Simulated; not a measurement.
# K2NaF6Mo, BLYP: a self-consistent calculation at fixed positions

Program: an electronic-structure code (development build), plane waves with its own PAW datasets. The cell is a slab in vacuum. It was generated, and needn't be a real material.

## Input

Lengths are in Å, energies in eV and positions fractional. Keys for the starting density, mixing and convergence are left out.

```yaml
crystal:
  lattice:
    - [5.972552, 0.0, 0.0]
    - [-2.84521, 4.913664, 0.0]
    - [0.0, 0.0, 20.88803548]
  atoms:
    - { symbol: K, position: [0.653496, 0.36486, 0.46563448] }
    - { symbol: K, position: [0.058485, 0.055524, 0.59108766] }
    - { symbol: Na, position: [0.346822, 0.710701, 0.52784146] }
    - { symbol: F, position: [0.134375, 0.872504, 0.4629133] }
    - { symbol: F, position: [0.045848, 0.549374, 0.5919002] }
    - { symbol: F, position: [0.556686, 0.546879, 0.59306848] }
    - { symbol: F, position: [0.674407, 0.889772, 0.46297528] }
    - { symbol: F, position: [0.149225, 0.36686, 0.46405102] }
    - { symbol: F, position: [0.54157, 0.049042, 0.59178642] }
    - { symbol: Mo, position: [0.952765, 0.027012, 0.40693152] }
kpoints:
  mp_grid: { grid: [4, 4, 1], shift: [0.5, 0.0, 0.0] }
magnetization:
  spin_polarized: false
scf:
  occupations: { method: fermi_dirac }
  lower_state_search: "off"
hamiltonian:
  pseudopotentials: { kind: paw }
  xc: blyp
efield:
  axis: 3
  dipole_correction: true
  amplitude: -0.022
basis:
  ecutwfc: 420
```

## Result

- Free energy: -14410.1570 eV per cell, -1441.0157 eV per atom (its zero depends on the PAW datasets)
- Energy extrapolated to zero smearing: -14409.8684 eV per cell
- Valence electrons: 83
- k-points at the start of the run: 8
- Spin: not polarised

Electrons near each atom are the smooth valence density's integral over a sphere (radii in Å: K 1.40, Na 1.40, F 0.96, Mo 1.40). The spheres may overlap, only waves up to 11 Å⁻¹ are summed, and the values aren't ionic charges.

| Atom | Electrons |
|---|---|
| K 1 | 7.80 |
| K 2 | 7.79 |
| Na 3 | 8.70 |
| F 4 | 6.67 |
| F 5 | 6.56 |
| F 6 | 6.53 |
| F 7 | 6.74 |
| F 8 | 6.67 |
| F 9 | 6.53 |
| Mo 10 | 12.70 |

Long-wave Fourier components of the smooth valence density, as the integral over the cell of the density times exp(-iG·r), in electrons:

| h k l | d, Å | Re | Im |
|---|---|---|---|
| 0 0 1 | 20.888 | -74.2 | 3.76 |
| 0 0 2 | 10.444 | 51.1 | -5.22 |
| 0 0 3 | 6.963 | -22.1 | 2.71 |
| 0 0 4 | 5.222 | -3.29 | 3.90 |
| 1 0 0 | 5.169 | 7.70 | -2.26 |
| 1 -1 0 | 5.039 | 5.38 | 9.31 |
| 1 0 1 | 5.017 | -2.61 | -4.20 |
| 1 0 -1 | 5.017 | -9.08 | 9.63 |
| 0 1 0 | 4.914 | 9.40 | 4.17 |
| 1 -1 1 | 4.898 | -1.48 | -14.7 |
| 1 -1 -1 | 4.898 | -5.91 | -2.31 |
| 0 1 1 | 4.783 | -9.73 | -10.8 |
| 0 1 -1 | 4.783 | -5.37 | 2.02 |
| 1 0 2 | 4.632 | -4.43 | 7.60 |

This state isn't known to be the ground state.
